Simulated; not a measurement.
# Si2Cu2Be2, LDA: a self-consistent calculation at fixed positions

Program: an electronic-structure code (development build), plane waves with its own PAW datasets. The cell is a known structure type with other elements put in, then strained and with its atoms displaced. It was generated, and needn't be a real material.

## Input

Lengths are in Å, energies in eV and positions fractional. Keys for the starting density, mixing and convergence are left out.

```yaml
crystal:
  lattice:
    - [3.476869, -0.000539, -0.002715]
    - [-1.738901, 3.012893, 0.001223]
    - [-0.005085, -0.000291, 6.527259]
  atoms:
    - { symbol: Si, position: [0.330321, 0.655321, 0.745658] }
    - { symbol: Si, position: [0.665211, 0.318924, 0.252781] }
    - { symbol: Cu, position: [0.315418, 0.678373, 0.25342] }
    - { symbol: Cu, position: [0.683659, 0.362756, 0.75074] }
    - { symbol: Be, position: [0.017044, 0.01093, 0.006889] }
    - { symbol: Be, position: [0.013624, 0.995766, 0.498383] }
kpoints:
  mp_grid: { grid: [6, 6, 3], shift: [0.0, 0.0, 0.0] }
magnetization:
  spin_polarized: false
scf:
  occupations: { method: fermi_dirac, width: 0.0421 }
  lower_state_search: "off"
hamiltonian:
  pseudopotentials: { kind: paw }
  xc: lda
basis:
  ecutwfc: 420
```

## Result

- Free energy: -14500.4166 eV per cell, -2416.7361 eV per atom (its zero depends on the PAW datasets)
- Energy extrapolated to zero smearing: -14500.4131 eV per cell
- Valence electrons: 50
- k-points at the start of the run: 56
- Spin: not polarised

Electrons near each atom are the smooth valence density's integral over a sphere (radii in Å: Si 1.40, Cu 1.40, Be 1.31). The spheres may overlap, only waves up to 11 Å⁻¹ are summed, and the values aren't ionic charges.

| Atom | Electrons |
|---|---|
| Si 1 | 4.66 |
| Si 2 | 4.70 |
| Cu 3 | 19.66 |
| Cu 4 | 19.63 |
| Be 5 | 1.78 |
| Be 6 | 1.84 |

Long-wave Fourier components of the smooth valence density, as its integral over the cell times exp(-iG·r), in electrons:

| h k l | d, Å | Re | Im |
|---|---|---|---|
| 0 0 1 | 6.527 | -0.44 | -0.08 |
| 0 0 2 | 3.264 | -31.7 | 0.71 |
| 0 1 0 | 3.013 | -15.9 | 1.95 |
| 1 -1 0 | 3.012 | -15.9 | -2.13 |
| 1 0 0 | 3.011 | -11.8 | -0.17 |
| 1 -1 -1 | 2.736 | -21.5 | -3.44 |
| 1 0 -1 | 2.736 | 24.1 | 0.40 |
| 0 1 -1 | 2.735 | -21.5 | 2.81 |
| 0 1 1 | 2.735 | 21.7 | -3.55 |
| 1 -1 1 | 2.733 | 21.9 | 2.93 |
| 1 0 1 | 2.733 | -23.9 | 0.26 |
| 1 -1 -2 | 2.215 | 14.0 | 2.13 |
| 1 0 -2 | 2.215 | 9.88 | 0.25 |
| 0 1 -2 | 2.214 | 14.1 | -1.40 |

This state isn't known to be the ground state.
